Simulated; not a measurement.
# Ir3Tm, r2SCAN +U: a self-consistent calculation at fixed positions

Program: an electronic-structure code (development build), plane waves with its own PAW datasets. The cell is a known structure type with other elements put in, then strained and with its atoms displaced. It was generated, and needn't be a real material.

## Input

Lengths are in Å, energies in eV and positions fractional. Keys for the starting density, mixing and convergence are left out.

```yaml
crystal:
  lattice:
    - [3.838208, 0.172021, 0.157642]
    - [0.172021, 3.751936, 0.07579]
    - [0.157642, 0.07579, 3.806632]
  atoms:
    - { symbol: Ir, position: [0.991076, 0.507303, 0.49881], spin: 1.0 }
    - { symbol: Ir, position: [0.496212, 0.998165, 0.501874], spin: -1.0 }
    - { symbol: Ir, position: [0.498725, 0.513313, 0.997656], spin: 1.0 }
    - { symbol: Tm, position: [0.004434, 0.009672, 0.0112], spin: -2.0 }
kpoints:
  mp_grid: { grid: [5, 5, 5], shift: [0.0, 0.5, 0.5] }
magnetization:
  spin_polarized: true
scf:
  occupations: { method: fermi_dirac }
hamiltonian:
  pseudopotentials: { kind: paw }
  xc: r2scan
  hubbard:
    projectors: atomic
    sites:
      - { species: Ir, l: d, u: 2.45, j: 0.86 }
      - { species: Tm, l: f, u: 4.39, j: 0.49 }
basis:
  ecutwfc: 500
```

## Result

- Free energy: -48765.9467 eV per cell, -12191.4867 eV per atom (its zero depends on the PAW datasets)
- Energy extrapolated to zero smearing: -48765.9048 eV per cell
- Valence electrons: 74
- k-points at the start of the run: 63
- Spin: collinear
- Total spin moment of the cell: about -2.0 μB

Electrons near each atom are the smooth valence density's integral over a sphere (radii in Å: Ir 1.40, Tm 1.40). The spheres may overlap, only waves up to 11 Å⁻¹ are summed, and the values aren't ionic charges. The spin moments are the program's own, from other spheres that don't overlap.

| Atom | Electrons | Spin moment, μB |
|---|---|---|
| Ir 1 | 16.62 | 0.01 |
| Ir 2 | 16.60 | 0.01 |
| Ir 3 | 16.60 | 0.00 |
| Tm 4 | 21.76 | -2.00 |

Long-wave Fourier components of the smooth valence density, as its integral over the cell times exp(-iG·r), in electrons:

| h k l | d, Å | Re | Im |
|---|---|---|---|
| 1 0 0 | 3.817 | 5.65 | -0.21 |
| 0 0 1 | 3.795 | 5.62 | -1.03 |
| 0 1 0 | 3.739 | 5.67 | 0.62 |
| 1 0 1 | 2.805 | 5.60 | -2.18 |
| 1 1 0 | 2.797 | 5.58 | -2.46 |
| 0 1 1 | 2.711 | 5.55 | -1.64 |
| 0 1 -1 | 2.619 | 5.69 | 0.33 |
| 1 0 -1 | 2.590 | 5.66 | 0.55 |
| 1 -1 0 | 2.561 | 5.67 | 0.27 |
| 1 1 1 | 2.348 | 35.3 | -2.23 |
| 1 1 -1 | 2.166 | 31.9 | -0.49 |
| 1 -1 1 | 2.153 | 31.6 | 0.95 |
| 1 -1 -1 | 2.094 | 30.3 | 2.43 |
| 2 0 0 | 1.909 | 26.4 | 0.32 |

This state isn't known to be the ground state. An open f shell has many self-consistent states, and a run often ends in a higher one.
